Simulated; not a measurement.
# YRh3B, a composed functional: a self-consistent calculation at fixed positions

Program: an electronic-structure code (development build), plane waves with its own PAW datasets. The cell is strained, with displaced atoms. It was generated, and needn't be a real material.

## Input

Lengths are in Å, energies in eV and positions fractional. Keys for the starting density, mixing and convergence are left out.

```yaml
crystal:
  lattice:
    - [4.195237, -0.025246, 0.013701]
    - [-0.025246, 4.234484, -0.013369]
    - [0.013701, -0.013369, 4.231696]
  atoms:
    - { symbol: "Y", position: [0.990562, 0.001209, 0.998345] }
    - { symbol: Rh, position: [0.061121, 0.498005, 0.446766] }
    - { symbol: Rh, position: [0.457244, 0.984473, 0.501992] }
    - { symbol: Rh, position: [0.459743, 0.564437, 0.028728] }
    - { symbol: B, position: [0.505477, 0.443501, 0.50883] }
kpoints:
  mp_grid: { grid: [4, 4, 4], shift: [0.0, 0.5, 0.0] }
magnetization:
  spin_polarized: false
scf:
  occupations: { method: cold, width: 0.0277 }
  lower_state_search: "off"
hamiltonian:
  pseudopotentials: { kind: paw }
  xc:
    exchange: { pbe: { weight: 1.0, kappa: 1.26, mu: 0.1141 } }
    correlation: pbe
basis:
  ecutwfc: 420
```

## Result

- Free energy: -22910.7214 eV per cell, -4582.1443 eV per atom (its zero depends on the PAW datasets)
- Energy extrapolated to zero smearing: -22910.7210 eV per cell
- Valence electrons: 65
- k-points at the start of the run: 32
- Spin: not polarised

Electrons near each atom are the smooth valence density's integral over a sphere (radii in Å: Y 1.40, Rh 1.40, B 1.15). The spheres may overlap, only waves up to 11 Å⁻¹ are summed, and the values aren't ionic charges.

| Atom | Electrons |
|---|---|
| Y 1 | 9.02 |
| Rh 2 | 16.65 |
| Rh 3 | 16.54 |
| Rh 4 | 16.53 |
| B 5 | 3.44 |

Long-wave Fourier components of the smooth valence density, as its integral over the cell times exp(-iG·r), in electrons:

| h k l | d, Å | Re | Im |
|---|---|---|---|
| 0 1 0 | 4.234 | -6.89 | 5.63 |
| 0 0 1 | 4.232 | -7.51 | -6.44 |
| 1 0 0 | 4.195 | -8.11 | -11.4 |
| 0 1 -1 | 3.002 | -4.47 | -1.68 |
| 1 -1 0 | 2.998 | -5.49 | 8.67 |
| 1 0 1 | 2.989 | -4.45 | 2.74 |
| 0 1 1 | 2.984 | -3.03 | 9.09 |
| 1 0 -1 | 2.970 | -0.93 | 5.77 |
| 1 1 0 | 2.962 | -2.88 | -0.80 |
| 1 -1 1 | 2.457 | 28.3 | 5.51 |
| 1 -1 -1 | 2.436 | 23.8 | 2.76 |
| 1 1 1 | 2.427 | 28.0 | -0.24 |
| 1 1 -1 | 2.427 | 26.3 | -2.40 |
| 0 2 0 | 2.117 | 22.9 | -3.27 |

This state isn't known to be the ground state.
